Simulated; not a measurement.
# Fe2Al4O8, PBE: a self-consistent calculation at fixed positions

Program: an electronic-structure code (development build), plane waves with its own PAW datasets. The cell is strained, with displaced atoms. It was generated, and needn't be a real material.

## Input

Lengths are in Å, energies in eV and positions fractional. Keys for the starting density, mixing and convergence are left out.

```yaml
crystal:
  lattice:
    - [0.102126, 4.172383, 3.986495]
    - [4.084353, 0.013996, 4.074626]
    - [3.935773, 4.111934, 0.162576]
  atoms:
    - { symbol: Fe, position: [0.11054, 0.126834, 0.141333] }
    - { symbol: Fe, position: [0.87959, 0.854642, 0.862042] }
    - { symbol: Al, position: [0.509629, 0.499977, 0.497506] }
    - { symbol: Al, position: [0.993106, 0.520709, 0.509772] }
    - { symbol: Al, position: [0.498056, 0.521507, 0.995063] }
    - { symbol: Al, position: [0.511929, 0.020081, 0.493215] }
    - { symbol: O, position: [0.255499, 0.269949, 0.253922] }
    - { symbol: O, position: [0.311259, 0.746107, 0.72307] }
    - { symbol: O, position: [0.255553, 0.276668, 0.69421] }
    - { symbol: O, position: [0.712954, 0.295563, 0.751462] }
    - { symbol: O, position: [0.712552, 0.270237, 0.278065] }
    - { symbol: O, position: [0.745476, 0.742418, 0.741634] }
    - { symbol: O, position: [0.279026, 0.69384, 0.25406] }
    - { symbol: O, position: [0.729629, 0.753928, 0.278864] }
kpoints:
  mp_grid: { grid: [4, 4, 4], shift: [0.0, 0.5, 0.5] }
magnetization:
  spin_polarized: false
scf:
  occupations: { method: fermi_dirac }
  lower_state_search: "off"
hamiltonian:
  pseudopotentials: { kind: paw }
  xc: pbe
basis:
  ecutwfc: 420
```

## Result

- Free energy: -15658.1812 eV per cell, -1118.4415 eV per atom (its zero depends on the PAW datasets)
- Energy extrapolated to zero smearing: -15657.9540 eV per cell
- Valence electrons: 92
- k-points at the start of the run: 32
- Spin: not polarised

Electrons near each atom are the smooth valence density's integral over a sphere (radii in Å: Fe 1.40, Al 1.40, O 0.95). The spheres may overlap, only waves up to 11 Å⁻¹ are summed, and the values aren't ionic charges.

| Atom | Electrons |
|---|---|
| Fe 1 | 16.16 |
| Fe 2 | 16.42 |
| Al 3 | 4.14 |
| Al 4 | 3.98 |
| Al 5 | 4.42 |
| Al 6 | 3.99 |
| O 7 | 5.80 |
| O 8 | 5.87 |
| O 9 | 5.89 |
| O 10 | 5.82 |
| O 11 | 5.95 |
| O 12 | 5.98 |
| O 13 | 5.93 |
| O 14 | 5.85 |

Long-wave Fourier components of the smooth valence density, as its integral over the cell times exp(-iG·r), in electrons:

| h k l | d, Å | Re | Im |
|---|---|---|---|
| 1 1 1 | 4.742 | -13.6 | -2.08 |
| 0 1 0 | 4.721 | 9.06 | 1.20 |
| 1 0 0 | 4.575 | 10.8 | 0.90 |
| 0 0 1 | 4.485 | 9.38 | -0.38 |
| 1 0 1 | 4.134 | -1.01 | 0.20 |
| 0 1 1 | 3.953 | -4.45 | 0.68 |
| 1 1 0 | 3.943 | -0.42 | 0.35 |
| 1 2 1 | 2.885 | -22.7 | -0.73 |
| 2 1 1 | 2.881 | -23.1 | -5.70 |
| 1 -1 0 | 2.875 | 23.8 | 1.19 |
| 1 1 2 | 2.840 | -22.4 | 0.45 |
| 0 1 -1 | 2.827 | 22.9 | 1.83 |
| 1 0 -1 | 2.707 | 22.5 | 1.83 |
| 2 1 2 | 2.492 | -9.71 | -1.08 |

This state isn't known to be the ground state.
